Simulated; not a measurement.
# Pb2Mn2O6, PBE: a self-consistent calculation at fixed positions

Program: an electronic-structure code (development build), plane waves with its own PAW datasets. The cell is a known structure type with other elements put in, at an estimated volume. It was generated, and needn't be a real material.

## Input

Lengths are in Å, energies in eV and positions fractional. Keys for the starting density, mixing and convergence are left out.

```yaml
crystal:
  lattice:
    - [7.75907451, 0.0, 0.0]
    - [0.0, 3.87953725, 0.0]
    - [0.0, 0.0, 4.11443791]
  atoms:
    - { symbol: Pb, position: [0.0, 0.0, 0.0] }
    - { symbol: Pb, position: [0.5, 0.0, 0.0] }
    - { symbol: Mn, position: [0.25, 0.5, 0.5368] }
    - { symbol: Mn, position: [0.75, 0.5, 0.5368] }
    - { symbol: O, position: [0.25, 0.5, 0.11] }
    - { symbol: O, position: [0.75, 0.5, 0.11] }
    - { symbol: O, position: [0.25, 0.0, 0.609] }
    - { symbol: O, position: [0.75, 0.0, 0.609] }
    - { symbol: O, position: [0.0, 0.5, 0.609] }
    - { symbol: O, position: [0.5, 0.5, 0.609] }
kpoints:
  mp_grid: { grid: [3, 5, 5], shift: [0.0, 0.5, 0.0] }
magnetization:
  spin_polarized: true
  magnetic_field: -216.14
scf:
  occupations: { method: fermi_dirac }
hamiltonian:
  pseudopotentials: { kind: paw }
  xc: pbe
basis:
  ecutwfc: 420
```

## Result

- Free energy: -35014.1753 eV per cell, -3501.4175 eV per atom (its zero depends on the PAW datasets)
- Energy extrapolated to zero smearing: -35014.1453 eV per cell
- Valence electrons: 94
- k-points at the start of the run: 18
- Spin: collinear
- Total spin moment of the cell: about -6.0 μB

Electrons near each atom are the smooth valence density's integral over a sphere (radii in Å: Pb 1.40, Mn 1.40, O 0.95). The spheres may overlap, only waves up to 11 Å⁻¹ are summed, and the values aren't ionic charges. The spin moments are the program's own, from other spheres that don't overlap.

| Atom | Electrons | Spin moment, μB |
|---|---|---|
| Pb 1 | 11.83 | -0.01 |
| Pb 2 | 11.83 | -0.01 |
| Mn 3 | 15.40 | -2.31 |
| Mn 4 | 15.40 | -2.31 |
| O 5 | 5.64 | -0.10 |
| O 6 | 5.64 | -0.10 |
| O 7 | 5.64 | -0.01 |
| O 8 | 5.64 | -0.01 |
| O 9 | 5.64 | -0.02 |
| O 10 | 5.64 | -0.02 |

Long-wave Fourier components of the smooth valence density, as the integral over the cell of the density times exp(-iG·r), in electrons:

| h k l | d, Å | Re | Im |
|---|---|---|---|
| 0 0 1 | 4.114 | -12.0 | 11.8 |
| 2 0 0 | 3.880 | -14.8 | 0.00 |
| 0 1 0 | 3.880 | -14.8 | 0.00 |
| 2 0 1 | 2.823 | 26.5 | 0.99 |
| 2 0 -1 | 2.823 | 26.5 | -0.99 |
| 0 1 1 | 2.823 | 26.5 | 0.99 |
| 0 1 -1 | 2.823 | 26.5 | -0.99 |
| 2 1 0 | 2.743 | 24.4 | 0.00 |
| 2 -1 0 | 2.743 | 24.4 | 0.00 |
| 2 1 1 | 2.282 | 10.7 | -9.77 |
| 2 1 -1 | 2.282 | 10.7 | 9.77 |
| 2 -1 1 | 2.282 | 10.7 | -9.77 |
| 2 -1 -1 | 2.282 | 10.7 | 9.77 |
| 0 0 2 | 2.057 | 26.4 | -25.3 |

This state isn't known to be the ground state.
